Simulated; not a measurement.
# Au2Br6Cs2, a composed functional: a self-consistent calculation at fixed positions

Program: an electronic-structure code (development build), plane waves with its own PAW datasets. The cell is a slab in vacuum. It was generated, and needn't be a real material.

## Input

Lengths are in Å, energies in eV and positions fractional. Keys for the starting density, mixing and convergence are left out.

```yaml
crystal:
  lattice:
    - [11.163434, 0.0, 0.0]
    - [-5.58173, -12.558147, 0.0]
    - [0.0, 0.0, 15.023148]
  atoms:
    - { symbol: Au, position: [0.916649, 0.125514, 0.05408] }
    - { symbol: Au, position: [0.40753, 0.120271, 0.061174] }
    - { symbol: Br, position: [0.005868, 0.291863, 0.125287] }
    - { symbol: Br, position: [0.139795, 0.107427, 0.045944] }
    - { symbol: Br, position: [0.525537, 0.328361, 0.148837] }
    - { symbol: Br, position: [0.697871, 0.118376, 0.053479] }
    - { symbol: Br, position: [0.652231, 0.624052, 0.026006] }
    - { symbol: Br, position: [0.165014, 0.617697, 0.08475] }
    - { symbol: Cs, position: [0.510516, 0.817068, 0.131776] }
    - { symbol: Cs, position: [0.016389, 0.840897, 0.143463] }
kpoints:
  mp_grid: { grid: [2, 2, 1], shift: [0.0, 0.0, 0.0] }
magnetization:
  spin_polarized: false
scf:
  occupations: { method: fermi_dirac }
  lower_state_search: "off"
hamiltonian:
  pseudopotentials: { kind: paw }
  xc: { exchange: rpbe, correlation: lyp }
basis:
  ecutwfc: 420
```

## Result

- Free energy: -54391.0493 eV per cell, -5439.1049 eV per atom (its zero depends on the PAW datasets)
- Energy extrapolated to zero smearing: -54390.8493 eV per cell
- Valence electrons: 98
- k-points at the start of the run: 4
- Spin: not polarised

Electrons near each atom are the smooth valence density's integral over a sphere (radii in Å: Au 1.40, Br 1.40, Cs 1.40). The spheres may overlap, only waves up to 11 Å⁻¹ are summed, and the values aren't ionic charges.

| Atom | Electrons |
|---|---|
| Au 1 | 17.82 |
| Au 2 | 17.51 |
| Br 3 | 6.04 |
| Br 4 | 6.00 |
| Br 5 | 5.82 |
| Br 6 | 6.06 |
| Br 7 | 5.88 |
| Br 8 | 5.91 |
| Cs 9 | 6.64 |
| Cs 10 | 6.64 |

Long-wave Fourier components of the smooth valence density, as its integral over the cell times exp(-iG·r), in electrons:

| h k l | d, Å | Re | Im |
|---|---|---|---|
| 0 0 1 | 15.023 | 80.2 | -44.8 |
| 0 1 0 | 12.558 | 29.0 | -23.5 |
| 1 -1 0 | 10.201 | 2.73 | 2.91 |
| 1 0 0 | 10.201 | 2.11 | 0.45 |
| 0 1 1 | 9.635 | 18.6 | -32.7 |
| 0 1 -1 | 9.635 | 33.6 | -11.4 |
| 1 -1 1 | 8.439 | 2.76 | 4.49 |
| 1 -1 -1 | 8.439 | 2.60 | 2.74 |
| 1 0 1 | 8.439 | 0.39 | 0.18 |
| 1 0 -1 | 8.439 | 3.81 | 1.81 |
| 0 0 2 | 7.512 | 40.8 | -63.7 |
| 1 -2 0 | 6.698 | 0.24 | 0.86 |
| 1 1 0 | 6.698 | 5.28 | -3.58 |
| 0 1 2 | 6.446 | 4.77 | -36.0 |

This state isn't known to be the ground state.
